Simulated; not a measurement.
# Sb2TeSe2, PBE: a self-consistent calculation at fixed positions

Program: an electronic-structure code (development build), plane waves with its own PAW datasets. The cell is strained, with displaced atoms. It was generated, and needn't be a real material.

## Input

Lengths are in Å, energies in eV and positions fractional. Keys for the starting density, mixing and convergence are left out.

```yaml
crystal:
  lattice:
    - [2.112051, 3.639301, -0.068835]
    - [-1.923914, 3.53068, -0.062086]
    - [-0.078849, -2.570721, 9.61293]
  atoms:
    - { symbol: Sb, position: [0.418839, 0.356852, 0.160578] }
    - { symbol: Sb, position: [0.59025, 0.607732, 0.807811] }
    - { symbol: Te, position: [0.201483, 0.20063, 0.620368] }
    - { symbol: Se, position: [0.780265, 0.764082, 0.344639] }
    - { symbol: Se, position: [0.997802, 0.000517, 0.977235] }
kpoints:
  mp_grid: { grid: [5, 5, 2], shift: [0.0, 0.0, 0.0] }
magnetization:
  spin_polarized: false
scf:
  occupations: { method: fermi_dirac }
  lower_state_search: "off"
hamiltonian:
  pseudopotentials: { kind: paw }
  xc: pbe
basis:
  ecutwfc: 420
```

## Result

- Free energy: -30887.7307 eV per cell, -6177.5461 eV per atom (its zero depends on the PAW datasets)
- Energy extrapolated to zero smearing: -30887.7207 eV per cell
- Valence electrons: 78
- k-points at the start of the run: 26
- Spin: not polarised

Electrons near each atom are the smooth valence density's integral over a sphere (radii in Å: Sb 1.40, Te 1.40, Se 1.40). The spheres may overlap, only waves up to 11 Å⁻¹ are summed, and the values aren't ionic charges.

| Atom | Electrons |
|---|---|
| Sb 1 | 12.84 |
| Sb 2 | 12.99 |
| Te 3 | 14.04 |
| Se 4 | 14.81 |
| Se 5 | 15.04 |

Long-wave Fourier components of the smooth valence density, as the integral over the cell of the density times exp(-iG·r), in electrons:

| h k l | d, Å | Re | Im |
|---|---|---|---|
| 0 0 1 | 9.564 | 8.06 | 1.04 |
| 0 0 2 | 4.782 | -5.19 | 1.02 |
| 1 1 -1 | 3.568 | 2.53 | -2.25 |
| 1 0 0 | 3.559 | 0.33 | 2.21 |
| 1 0 -1 | 3.504 | -6.85 | -1.20 |
| 1 1 0 | 3.443 | -3.39 | -2.31 |
| 0 1 0 | 3.405 | 2.31 | 0.26 |
| 0 1 -1 | 3.354 | -1.52 | -2.26 |
| 1 1 -2 | 3.251 | 6.20 | -0.57 |
| 1 0 1 | 3.188 | 7.96 | 1.55 |
| 0 0 3 | 3.188 | 10.4 | 4.52 |
| 0 1 1 | 3.079 | 6.97 | -0.36 |
| 1 0 -2 | 3.075 | 45.4 | -10.3 |
| 1 1 1 | 2.988 | 45.1 | 10.4 |

This state isn't known to be the ground state.
